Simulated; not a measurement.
# Mg3Pd3, PBE with spin-orbit coupling: a self-consistent calculation at fixed positions

Program: an electronic-structure code (development build), plane waves with its own PAW datasets. The cell is a known structure type with other elements put in, at an estimated volume. It was generated, and needn't be a real material.

## Input

Lengths are in Å, energies in eV and positions fractional. Keys for the starting density, mixing and convergence are left out.

```yaml
crystal:
  lattice:
    - [2.477808, 4.291687, 0.0]
    - [-2.477808, 4.291687, 0.0]
    - [0.0, 0.0, 4.101535]
  atoms:
    - { symbol: Mg, position: [0.5, 0.5, 0.0] }
    - { symbol: Mg, position: [0.5, 0.0, 0.0] }
    - { symbol: Mg, position: [0.0, 0.5, 0.0] }
    - { symbol: Pd, position: [0.0, 0.0, 0.0] }
    - { symbol: Pd, position: [0.3333, 0.3334, 0.5] }
    - { symbol: Pd, position: [0.6666, 0.6667, 0.5] }
kpoints:
  mp_grid: { grid: [4, 4, 5], shift: [0.0, 0.0, 0.0] }
magnetization:
  noncollinear: true
  spin_orbit: true
scf:
  occupations: { method: fermi_dirac, width: 0.0254 }
hamiltonian:
  pseudopotentials: { kind: paw_fr }
  xc: pbe
basis:
  ecutwfc: 420
```

## Result

- Free energy: -26694.0407 eV per cell, -4449.0068 eV per atom (its zero depends on the PAW datasets)
- Energy extrapolated to zero smearing: -26694.0375 eV per cell
- Valence electrons: 84
- k-points at the start of the run: 21
- Spin: spinor wavefunctions, with every site's spin moment under 0.01 μB

Electrons near each atom are the smooth valence density's integral over a sphere (radii in Å: Mg 1.40, Pd 1.40). The spheres may overlap, only waves up to 11 Å⁻¹ are summed, and the values aren't ionic charges.

| Atom | Electrons |
|---|---|
| Mg 1 | 9.95 |
| Mg 2 | 9.95 |
| Mg 3 | 9.95 |
| Pd 4 | 17.47 |
| Pd 5 | 17.53 |
| Pd 6 | 17.53 |

Long-wave Fourier components of the smooth valence density, as its integral over the cell times exp(-iG·r), in electrons:

| h k l | d, Å | Re | Im |
|---|---|---|---|
| 0 1 0 | 4.292 | -8.16 | 0.00 |
| 1 0 0 | 4.292 | -8.16 | 0.00 |
| 1 1 0 | 4.292 | -8.16 | 0.00 |
| 0 0 1 | 4.101 | 10.0 | 0.00 |
| 0 1 1 | 2.965 | 15.9 | 0.00 |
| 0 1 -1 | 2.965 | 15.9 | 0.00 |
| 1 0 1 | 2.965 | 15.9 | 0.00 |
| 1 0 -1 | 2.965 | 15.9 | 0.00 |
| 1 1 1 | 2.965 | 15.9 | 0.00 |
| 1 1 -1 | 2.965 | 15.9 | 0.00 |
| 1 -1 0 | 2.478 | 22.8 | 0.01 |
| 1 2 0 | 2.478 | 22.8 | -0.01 |
| 2 1 0 | 2.478 | 22.8 | 0.01 |
| 0 2 0 | 2.146 | 17.9 | 0.01 |

This state isn't known to be the ground state.
